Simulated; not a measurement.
# CrNaS2, a composed functional: a self-consistent calculation at fixed positions

Program: an electronic-structure code (development build), plane waves with its own PAW datasets. The cell is strained, with displaced atoms. It was generated, and needn't be a real material.

## Input

Lengths are in Å, energies in eV and positions fractional. Keys for the starting density, mixing and convergence are left out.

```yaml
crystal:
  lattice:
    - [0.01865, -1.758292, 3.008907]
    - [0.895303, -3.334071, -0.024617]
    - [6.622058, -0.039518, 0.018486]
  atoms:
    - { symbol: Cr, position: [0.002771, 0.984794, 0.002639], spin: 3.0 }
    - { symbol: Na, position: [0.489964, 0.020088, 0.490621] }
    - { symbol: S, position: [0.264455, 0.468873, 0.787536] }
    - { symbol: S, position: [0.722305, 0.52538, 0.201763] }
kpoints:
  mp_grid: { grid: [4, 4, 2], shift: [0, 0, 0] }
magnetization:
  spin_polarized: true
scf:
  occupations: { method: fermi_dirac }
hamiltonian:
  pseudopotentials: { kind: paw }
  xc: { preset: r2scan0, exx: 0.124 }
basis:
  ecutwfc: 500
```

## Result

The hybrid ran on the mesh above. Its free energy and density were then corrected to a 6×6×3 mesh, by adding the change that an r2SCAN run showed between the two meshes.

- Free energy: -6686.8822 eV per cell, -1671.7205 eV per atom (its zero depends on the PAW datasets)
- Valence electrons: 35
- k-points at the start of the run: 20
- Spin: collinear
- Total spin moment of the cell: about 3.0 μB

Electrons near each atom are the smooth valence density's integral over a sphere (radii in Å: Cr 1.40, Na 1.40, S 1.32). The spheres may overlap, only waves up to 11 Å⁻¹ are summed, and the values aren't ionic charges. The spin moments are the program's own, from other spheres that don't overlap.

| Atom | Electrons | Spin moment, μB |
|---|---|---|
| Cr 1 | 13.40 | 2.79 |
| Na 2 | 8.41 | 0.00 |
| S 3 | 5.51 | -0.06 |
| S 4 | 5.57 | -0.06 |

Long-wave Fourier components of the smooth valence density, as the integral over the cell of the density times exp(-iG·r), in electrons:

| h k l | d, Å | Re | Im |
|---|---|---|---|
| 0 0 1 | 6.324 | 7.04 | -0.58 |
| 0 0 2 | 3.162 | 11.4 | 0.14 |
| 1 0 0 | 3.023 | 1.98 | -0.60 |
| 0 1 1 | 2.982 | 2.15 | 1.17 |
| 1 1 0 | 2.944 | 2.35 | 1.12 |
| 1 0 -1 | 2.888 | 10.7 | -0.02 |
| 0 1 0 | 2.888 | 10.6 | -0.05 |
| 1 1 1 | 2.858 | 10.8 | 0.07 |
| 1 0 1 | 2.591 | 18.2 | 0.74 |
| 0 1 2 | 2.540 | 17.9 | 0.76 |
| 1 1 -1 | 2.513 | 17.7 | 0.12 |
| 0 1 -1 | 2.374 | 0.55 | 2.00 |
| 1 1 2 | 2.361 | 0.39 | -0.15 |
| 1 0 -2 | 2.354 | 0.62 | 0.47 |

This state isn't known to be the ground state. The atoms' spin moments are those before the correction to the finer mesh. A hybrid can settle in a wrong state on a partly filled d or f shell, so these values are doubtful.
